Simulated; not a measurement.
# Ba2F2Fe2Sb2, PBE: a self-consistent calculation at fixed positions

Program: an electronic-structure code (development build), plane waves with its own PAW datasets. The cell is a known structure type with other elements put in, at an estimated volume. It was generated, and needn't be a real material.

## Input

Lengths are in Å, energies in eV and positions fractional. Keys for the starting density, mixing and convergence are left out.

```yaml
crystal:
  lattice:
    - [4.357776, 0.0, 0.0]
    - [0.0, 4.357776, 0.0]
    - [0.0, 0.0, 9.601384]
  atoms:
    - { symbol: Ba, position: [0.75, 0.75, 0.35079] }
    - { symbol: Ba, position: [0.25, 0.25, 0.64921] }
    - { symbol: F, position: [0.25, 0.75, 0.5] }
    - { symbol: F, position: [0.75, 0.25, 0.5] }
    - { symbol: Fe, position: [0.25, 0.75, 0.0] }
    - { symbol: Fe, position: [0.75, 0.25, 0.0] }
    - { symbol: Sb, position: [0.25, 0.25, 0.16604] }
    - { symbol: Sb, position: [0.75, 0.75, 0.83396] }
kpoints:
  mp_grid: { grid: [4, 4, 2], shift: [0.5, 0.5, 0.0] }
magnetization:
  spin_polarized: false
scf:
  occupations: { method: cold, width: 0.0105 }
  lower_state_search: "off"
hamiltonian:
  pseudopotentials: { kind: paw }
  xc: pbe
basis:
  ecutwfc: 420
```

## Result

- Free energy: -35451.9085 eV per cell, -4431.4886 eV per atom (its zero depends on the PAW datasets)
- Energy extrapolated to zero smearing: -35451.9086 eV per cell
- Valence electrons: 96
- k-points at the start of the run: 6
- Spin: not polarised

Electrons near each atom are the smooth valence density's integral over a sphere (radii in Å: Ba 1.40, F 0.96, Fe 1.40, Sb 1.40). The spheres may overlap, only waves up to 11 Å⁻¹ are summed, and the values aren't ionic charges.

| Atom | Electrons |
|---|---|
| Ba 1 | 7.39 |
| Ba 2 | 7.39 |
| F 3 | 6.71 |
| F 4 | 6.71 |
| Fe 5 | 15.37 |
| Fe 6 | 15.37 |
| Sb 7 | 13.21 |
| Sb 8 | 13.21 |

Long-wave Fourier components of the smooth valence density, as its integral over the cell times exp(-iG·r), in electrons:

| h k l | d, Å | Re | Im |
|---|---|---|---|
| 0 0 1 | 9.601 | 21.0 | 0.00 |
| 0 0 2 | 4.801 | 25.1 | 0.00 |
| 0 1 1 | 3.968 | -10.4 | 0.00 |
| 0 1 -1 | 3.968 | 10.4 | 0.00 |
| 1 0 1 | 3.968 | -10.4 | 0.00 |
| 1 0 -1 | 3.968 | 10.4 | 0.00 |
| 0 1 2 | 3.227 | -23.8 | 0.00 |
| 0 1 -2 | 3.227 | 23.8 | 0.00 |
| 1 0 2 | 3.227 | -23.8 | 0.00 |
| 1 0 -2 | 3.227 | 23.8 | 0.00 |
| 0 0 3 | 3.200 | 0.73 | 0.00 |
| 1 1 0 | 3.081 | 8.98 | 0.00 |
| 1 -1 0 | 3.081 | -8.98 | 0.00 |
| 1 1 1 | 2.934 | 6.79 | 0.00 |

This state isn't known to be the ground state.
